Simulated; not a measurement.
# S6Zr2, r2SCAN: a self-consistent calculation at fixed positions

Program: an electronic-structure code (development build), plane waves with its own PAW datasets. The cell is a known structure type with other elements put in, at an estimated volume. It was generated, and needn't be a real material.

## Input

Lengths are in Å, energies in eV and positions fractional. Keys for the starting density, mixing and convergence are left out.

```yaml
crystal:
  lattice:
    - [5.094647, 0.0, 0.0]
    - [0.0, 3.550244, 0.0]
    - [-1.16157, 0.0, 8.823015]
  atoms:
    - { symbol: S, position: [0.888, 0.75, 0.169] }
    - { symbol: S, position: [0.112, 0.25, 0.831] }
    - { symbol: S, position: [0.455, 0.75, 0.175] }
    - { symbol: S, position: [0.545, 0.25, 0.825] }
    - { symbol: Zr, position: [0.715, 0.25, 0.343] }
    - { symbol: Zr, position: [0.285, 0.75, 0.657] }
    - { symbol: S, position: [0.764, 0.75, 0.553] }
    - { symbol: S, position: [0.236, 0.25, 0.447] }
kpoints:
  mp_grid: { grid: [4, 5, 2], shift: [0.5, 0.5, 0.5] }
magnetization:
  spin_polarized: false
scf:
  occupations: { method: fermi_dirac }
  lower_state_search: "off"
hamiltonian:
  pseudopotentials: { kind: paw }
  xc: r2scan
basis:
  ecutwfc: 500
```

## Result

- Free energy: -13835.8749 eV per cell, -1729.4844 eV per atom (its zero depends on the PAW datasets)
- Energy extrapolated to zero smearing: -13835.8747 eV per cell
- Valence electrons: 60
- k-points at the start of the run: 12
- Spin: not polarised

Electrons near each atom are the smooth valence density's integral over a sphere (radii in Å: S 1.32, Zr 1.40). The spheres may overlap, only waves up to 11 Å⁻¹ are summed, and the values aren't ionic charges.

| Atom | Electrons |
|---|---|
| S 1 | 5.36 |
| S 2 | 5.36 |
| S 3 | 5.37 |
| S 4 | 5.37 |
| Zr 5 | 10.09 |
| Zr 6 | 10.09 |
| S 7 | 5.52 |
| S 8 | 5.52 |

Long-wave Fourier components of the smooth valence density, as its integral over the cell times exp(-iG·r), in electrons:

| h k l | d, Å | Re | Im |
|---|---|---|---|
| 0 0 1 | 8.823 | -12.0 | 0.00 |
| 1 0 0 | 5.051 | -4.87 | 0.00 |
| 1 0 -1 | 4.653 | -13.0 | 0.00 |
| 0 0 2 | 4.412 | -8.88 | 0.00 |
| 1 0 1 | 4.156 | 13.6 | 0.00 |
| 1 0 -2 | 3.561 | 9.02 | 0.00 |
| 0 1 1 | 3.294 | -2.38 | 0.00 |
| 0 1 -1 | 3.294 | 2.38 | 0.00 |
| 1 0 2 | 3.127 | -3.30 | 0.00 |
| 0 0 3 | 2.941 | -1.11 | 0.00 |
| 1 1 0 | 2.905 | 4.01 | 0.00 |
| 1 -1 0 | 2.905 | -4.01 | 0.00 |
| 1 1 -1 | 2.822 | -3.13 | 0.00 |
| 1 -1 -1 | 2.822 | 3.13 | 0.00 |

This state isn't known to be the ground state.
